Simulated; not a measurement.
# Ga2K2F8Pb, PBEsol: a self-consistent calculation at fixed positions

Program: an electronic-structure code (development build), plane waves with its own PAW datasets. The cell is a known structure type with other elements put in, then strained and with its atoms displaced. It was generated, and needn't be a real material.

## Input

Lengths are in Å, energies in eV and positions fractional. Keys for the starting density, mixing and convergence are left out.

```yaml
crystal:
  lattice:
    - [5.793649, -0.013368, 0.011963]
    - [-2.908401, 4.955684, 0.069109]
    - [-2.885698, 1.764962, 7.219797]
  atoms:
    - { symbol: Ga, position: [0.414168, 0.591244, 0.216229] }
    - { symbol: Ga, position: [0.595711, 0.41154, 0.77745] }
    - { symbol: K, position: [0.203129, 0.796075, 0.613073] }
    - { symbol: K, position: [0.784196, 0.204004, 0.37519] }
    - { symbol: F, position: [0.32973, 0.671232, 0.992114] }
    - { symbol: F, position: [0.669072, 0.321734, 0.013801] }
    - { symbol: Pb, position: [0.014426, 0.023527, 0.99946] }
    - { symbol: F, position: [0.26607, 0.712035, 0.291147] }
    - { symbol: F, position: [0.282134, 0.255275, 0.294418] }
    - { symbol: F, position: [0.73478, 0.714361, 0.285879] }
    - { symbol: F, position: [0.725094, 0.274536, 0.715207] }
    - { symbol: F, position: [0.265381, 0.272663, 0.713412] }
    - { symbol: F, position: [0.715272, 0.731456, 0.707479] }
kpoints:
  mp_grid: { grid: [4, 4, 3], shift: [0.0, 0.0, 0.5] }
magnetization:
  spin_polarized: false
scf:
  occupations: { method: fermi_dirac, width: 0.0451 }
  lower_state_search: "off"
hamiltonian:
  pseudopotentials: { kind: paw }
  xc: pbesol
basis:
  ecutwfc: 420
```

## Result

- Free energy: -28678.7779 eV per cell, -2206.0598 eV per atom (its zero depends on the PAW datasets)
- Energy extrapolated to zero smearing: -28678.7714 eV per cell
- Valence electrons: 114
- k-points at the start of the run: 26
- Spin: not polarised

Electrons near each atom are the smooth valence density's integral over a sphere (radii in Å: Ga 1.40, K 1.40, F 0.96, Pb 1.40). The spheres may overlap, only waves up to 11 Å⁻¹ are summed, and the values aren't ionic charges.

| Atom | Electrons |
|---|---|
| Ga 1 | 16.42 |
| Ga 2 | 16.66 |
| K 3 | 7.82 |
| K 4 | 7.82 |
| F 5 | 6.84 |
| F 6 | 6.77 |
| Pb 7 | 11.88 |
| F 8 | 6.79 |
| F 9 | 6.85 |
| F 10 | 6.88 |
| F 11 | 6.85 |
| F 12 | 6.85 |
| F 13 | 6.92 |

Long-wave Fourier components of the smooth valence density, as its integral over the cell times exp(-iG·r), in electrons:

| h k l | d, Å | Re | Im |
|---|---|---|---|
| 0 0 1 | 7.198 | 9.09 | -0.48 |
| 1 -1 -1 | 4.893 | -14.3 | 1.40 |
| 1 0 0 | 4.881 | -16.0 | -0.36 |
| 0 1 0 | 4.791 | -15.6 | -1.76 |
| 0 1 1 | 4.550 | 13.3 | -1.41 |
| 1 -1 0 | 4.524 | 13.8 | -0.71 |
| 1 0 -1 | 4.497 | 13.1 | -0.70 |
| 1 0 1 | 3.699 | -14.0 | -0.20 |
| 1 -1 -2 | 3.694 | -15.6 | 2.11 |
| 0 0 2 | 3.599 | -27.7 | -0.53 |
| 0 1 -1 | 3.594 | -14.2 | -1.86 |
| 0 1 2 | 3.304 | 31.0 | 0.35 |
| 1 -1 1 | 3.252 | 27.7 | 1.64 |
| 1 0 -2 | 3.235 | 28.3 | -3.07 |

This state isn't known to be the ground state.
